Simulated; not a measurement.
# Tl2Sr2, r2SCAN: a self-consistent calculation at fixed positions

Program: an electronic-structure code (development build), plane waves with its own PAW datasets. The cell is a known structure type with other elements put in, at an estimated volume. It was generated, and needn't be a real material.

## Input

Lengths are in Å, energies in eV and positions fractional. Keys for the starting density, mixing and convergence are left out.

```yaml
crystal:
  lattice:
    - [4.464225, 0.0, 0.0]
    - [2.232113, -6.280552, 0.0]
    - [0.0, 0.0, -5.087904]
  atoms:
    - { symbol: Tl, position: [0.425, 0.15, 0.0] }
    - { symbol: Tl, position: [0.575, 0.85, 0.5] }
    - { symbol: Sr, position: [0.165, 0.67, 0.0] }
    - { symbol: Sr, position: [0.835, 0.33, 0.5] }
kpoints:
  mp_grid: { grid: [4, 3, 4], shift: [0.0, 0.5, 0.0] }
magnetization:
  spin_polarized: false
scf:
  occupations: { method: fermi_dirac }
  lower_state_search: "off"
hamiltonian:
  pseudopotentials: { kind: paw }
  xc: r2scan
basis:
  ecutwfc: 500
```

## Result

- Free energy: -30029.1148 eV per cell, -7507.2787 eV per atom (its zero depends on the PAW datasets)
- Energy extrapolated to zero smearing: -30029.0770 eV per cell
- Valence electrons: 46
- k-points at the start of the run: 21
- Spin: not polarised

Electrons near each atom are the smooth valence density's integral over a sphere (radii in Å: Tl 1.40, Sr 1.40). The spheres may overlap, only waves up to 11 Å⁻¹ are summed, and the values aren't ionic charges.

| Atom | Electrons |
|---|---|
| Tl 1 | 11.35 |
| Tl 2 | 11.35 |
| Sr 3 | 7.99 |
| Sr 4 | 7.99 |

Long-wave Fourier components of the smooth valence density, as the integral over the cell of the density times exp(-iG·r), in electrons:

| h k l | d, Å | Re | Im |
|---|---|---|---|
| 0 1 0 | 6.281 | 5.46 | 0.00 |
| 1 0 0 | 4.207 | -10.1 | 0.00 |
| 1 1 0 | 4.207 | -10.1 | 0.00 |
| 0 1 1 | 3.953 | 0.00 | -3.95 |
| 0 1 -1 | 3.953 | 0.00 | -3.95 |
| 1 0 1 | 3.242 | 0.00 | -15.4 |
| 1 0 -1 | 3.242 | 0.00 | -15.4 |
| 1 1 1 | 3.242 | 0.00 | 15.4 |
| 1 1 -1 | 3.242 | 0.00 | 15.4 |
| 0 2 0 | 3.140 | -9.87 | 0.00 |
| 1 2 0 | 3.054 | -11.5 | 0.00 |
| 1 -1 0 | 3.054 | -11.5 | 0.00 |
| 0 2 1 | 2.672 | 0.00 | -17.9 |
| 0 2 -1 | 2.672 | 0.00 | -17.9 |

This state isn't known to be the ground state.
